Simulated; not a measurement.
# MnGa17N18, PBE +U: a self-consistent calculation at fixed positions

Program: an electronic-structure code (development build), plane waves with its own PAW datasets. The cell is a crystal's, with a point defect. It was generated, and needn't be a real material.

## Input

Lengths are in Å, energies in eV and positions fractional. Keys for the starting density, mixing and convergence are left out.

```yaml
crystal:
  lattice:
    - [9.54032813, 0.0, 0.0]
    - [-4.77016406, 8.26216652, 0.0]
    - [0.0, 0.0, 5.13587664]
  atoms:
    - { symbol: Mn, position: [0.111111111, 0.888888889, 0.0], spin: 4.0 }
    - { symbol: Ga, position: [0.111111111, 0.222222222, 0.0] }
    - { symbol: Ga, position: [0.111111111, 0.555555556, 0.0] }
    - { symbol: Ga, position: [0.444444444, 0.888888889, 0.0] }
    - { symbol: Ga, position: [0.444444444, 0.222222222, 0.0] }
    - { symbol: Ga, position: [0.444444444, 0.555555556, 0.0] }
    - { symbol: Ga, position: [0.777777778, 0.888888889, 0.0] }
    - { symbol: Ga, position: [0.777777778, 0.222222222, 0.0] }
    - { symbol: Ga, position: [0.777777778, 0.555555556, 0.0] }
    - { symbol: Ga, position: [0.222222222, 0.777777778, 0.5] }
    - { symbol: Ga, position: [0.222222222, 0.111111111, 0.5] }
    - { symbol: Ga, position: [0.222222222, 0.444444444, 0.5] }
    - { symbol: Ga, position: [0.555555556, 0.777777778, 0.5] }
    - { symbol: Ga, position: [0.555555556, 0.111111111, 0.5] }
    - { symbol: Ga, position: [0.555555556, 0.444444444, 0.5] }
    - { symbol: Ga, position: [0.888888889, 0.777777778, 0.5] }
    - { symbol: Ga, position: [0.888888889, 0.111111111, 0.5] }
    - { symbol: Ga, position: [0.888888889, 0.444444444, 0.5] }
    - { symbol: "N", position: [0.111111111, 0.888888889, 0.379] }
    - { symbol: "N", position: [0.111111111, 0.222222222, 0.379] }
    - { symbol: "N", position: [0.111111111, 0.555555556, 0.379] }
    - { symbol: "N", position: [0.444444444, 0.888888889, 0.379] }
    - { symbol: "N", position: [0.444444444, 0.222222222, 0.379] }
    - { symbol: "N", position: [0.444444444, 0.555555556, 0.379] }
    - { symbol: "N", position: [0.777777778, 0.888888889, 0.379] }
    - { symbol: "N", position: [0.777777778, 0.222222222, 0.379] }
    - { symbol: "N", position: [0.777777778, 0.555555556, 0.379] }
    - { symbol: "N", position: [0.222222222, 0.777777778, 0.879] }
    - { symbol: "N", position: [0.222222222, 0.111111111, 0.879] }
    - { symbol: "N", position: [0.222222222, 0.444444444, 0.879] }
    - { symbol: "N", position: [0.555555556, 0.777777778, 0.879] }
    - { symbol: "N", position: [0.555555556, 0.111111111, 0.879] }
    - { symbol: "N", position: [0.555555556, 0.444444444, 0.879] }
    - { symbol: "N", position: [0.888888889, 0.777777778, 0.879] }
    - { symbol: "N", position: [0.888888889, 0.111111111, 0.879] }
    - { symbol: "N", position: [0.888888889, 0.444444444, 0.879] }
kpoints:
  mp_grid: { grid: [2, 2, 4], shift: [0.0, 0.0, 0.5] }
magnetization:
  spin_polarized: true
scf:
  occupations: { method: fermi_dirac }
hamiltonian:
  pseudopotentials: { kind: paw }
  xc: pbe
  hubbard:
    projectors: all-electron-ortho-atomic
    sites: [{ species: Mn, l: d, u_eff: 2.43 }]
basis:
  ecutwfc: 420
```

## Result

- Free energy: -75134.8815 eV per cell, -2087.0800 eV per atom (its zero depends on the PAW datasets)
- Energy extrapolated to zero smearing: -75134.8125 eV per cell
- Valence electrons: 326
- k-points at the start of the run: 4
- Spin: collinear

Electrons near each atom are the smooth valence density's integral over a sphere (radii in Å: Mn 1.40, Ga 1.40, N 1.02). The spheres may overlap, only waves up to 11 Å⁻¹ are summed, and the values aren't ionic charges. The spin moments are the program's own, from other spheres that don't overlap.

| Atom | Electrons | Spin moment, μB |
|---|---|---|
| Mn 1 | 15.21 | 3.27 |
| Ga 2 | 13.04 | 0.00 |
| Ga 3 | 13.04 | 0.00 |
| Ga 4 | 13.04 | 0.00 |
| Ga 5 | 13.04 | 0.00 |
| Ga 6 | 13.05 | 0.00 |
| Ga 7 | 13.04 | 0.00 |
| Ga 8 | 13.05 | 0.00 |
| Ga 9 | 13.04 | 0.00 |
| Ga 10 | 13.03 | 0.01 |
| Ga 11 | 13.03 | 0.01 |
| Ga 12 | 13.04 | 0.00 |
| Ga 13 | 13.04 | 0.00 |
| Ga 14 | 13.05 | 0.00 |
| Ga 15 | 13.04 | 0.00 |
| Ga 16 | 13.03 | 0.01 |
| Ga 17 | 13.05 | 0.00 |
| Ga 18 | 13.05 | 0.00 |
| N 19 | 5.02 | -0.03 |
| N 20 | 5.02 | 0.00 |
| N 21 | 5.02 | 0.00 |
| N 22 | 5.02 | 0.00 |
| N 23 | 5.02 | 0.00 |
| N 24 | 5.02 | 0.00 |
| N 25 | 5.02 | 0.00 |
| N 26 | 5.02 | 0.00 |
| N 27 | 5.02 | 0.00 |
| N 28 | 5.02 | -0.03 |
| N 29 | 5.02 | -0.03 |
| N 30 | 5.02 | -0.01 |
| N 31 | 5.02 | -0.01 |
| N 32 | 5.03 | 0.00 |
| N 33 | 5.02 | -0.01 |
| N 34 | 5.02 | -0.03 |
| N 35 | 5.03 | 0.00 |
| N 36 | 5.03 | 0.00 |

Eigenvalues of the Hubbard occupation matrices (spin up; spin down):

- Mn 1 3d: 0.84 0.87 0.87 0.99 0.99; 0.07 0.07 0.18 0.18 0.19

Long-wave Fourier components of the smooth valence density, as its integral over the cell times exp(-iG·r), in electrons:

| h k l | d, Å | Re | Im |
|---|---|---|---|
| 0 1 0 | 8.262 | 1.46 | 1.23 |
| 1 0 0 | 8.262 | 1.46 | -1.23 |
| 1 -1 0 | 8.262 | 0.33 | -1.88 |
| 0 0 1 | 5.136 | 1.75 | 0.00 |
| 1 -2 0 | 4.770 | -0.85 | -1.48 |
| 1 1 0 | 4.770 | 1.70 | 0.00 |
| 2 -1 0 | 4.770 | -0.85 | -1.48 |
| 0 1 1 | 4.362 | 1.27 | 1.06 |
| 0 1 -1 | 4.362 | 1.27 | 1.07 |
| 1 0 1 | 4.362 | 1.27 | -1.07 |
| 1 0 -1 | 4.362 | 1.27 | -1.06 |
| 1 -1 1 | 4.362 | 0.28 | -1.63 |
| 1 -1 -1 | 4.362 | 0.29 | -1.64 |
| 0 2 0 | 4.131 | 0.28 | 1.57 |

This state isn't known to be the ground state.
